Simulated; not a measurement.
# Mg, r2SCAN: a self-consistent calculation at fixed positions

Program: an electronic-structure code (development build), plane waves with its own PAW datasets. The system is an isolated atom, molecule or cluster in a periodic box.

## Input

Lengths are in Å, energies in eV and positions fractional. Keys for the starting density, mixing and convergence are left out.

```yaml
crystal:
  lattice:
    - [9.268612, 0.0, 0.0]
    - [0.0, 11.551675, 0.0]
    - [0.0, 0.0, 8.800275]
  atoms:
    - { symbol: Mg, position: [0.840312, 0.198703, 0.270387] }
kpoints:
  mp_grid: { grid: [1, 1, 1], shift: [0.0, 0.0, 0.0] }
magnetization:
  spin_polarized: false
scf:
  occupations: { method: fermi_dirac, width: 0.0101 }
  lower_state_search: "off"
hamiltonian:
  pseudopotentials: { kind: paw }
  xc: r2scan
basis:
  ecutwfc: 500
```

## Result

- Free energy: -1924.7108 eV per cell, -1924.7108 eV per atom (its zero depends on the PAW datasets)
- Energy extrapolated to zero smearing: -1924.7108 eV per cell
- Valence electrons: 10
- k-points at the start of the run: 1
- Spin: not polarised

Electrons near each atom are the smooth valence density's integral over a sphere (radii in Å: Mg 1.40). The spheres may overlap, only waves up to 11 Å⁻¹ are summed, and the values aren't ionic charges.

| Atom | Electrons |
|---|---|
| Mg 1 | 8.68 |

Long-wave Fourier components of the smooth valence density, as its integral over the cell times exp(-iG·r), in electrons:

| h k l | d, Å | Re | Im |
|---|---|---|---|
| 0 1 0 | 11.552 | 3.05 | -9.13 |
| 1 0 0 | 9.269 | 5.07 | 7.95 |
| 0 0 1 | 8.800 | -1.20 | -9.30 |
| 1 1 0 | 7.229 | 8.85 | -2.22 |
| 1 -1 0 | 7.229 | -5.75 | 7.09 |
| 0 1 1 | 7.000 | -8.90 | -1.75 |
| 0 1 -1 | 7.000 | 8.17 | 3.95 |
| 1 0 1 | 6.382 | 6.85 | -5.72 |
| 1 0 -1 | 6.382 | -8.07 | 3.80 |
| 0 2 0 | 5.776 | -6.99 | -5.25 |
| 1 1 1 | 5.586 | -3.16 | -8.08 |
| 1 1 -1 | 5.586 | 1.01 | 8.62 |
| 1 -1 1 | 5.586 | 7.38 | 4.56 |
| 1 -1 -1 | 5.586 | -5.99 | -6.28 |

This state isn't known to be the ground state.
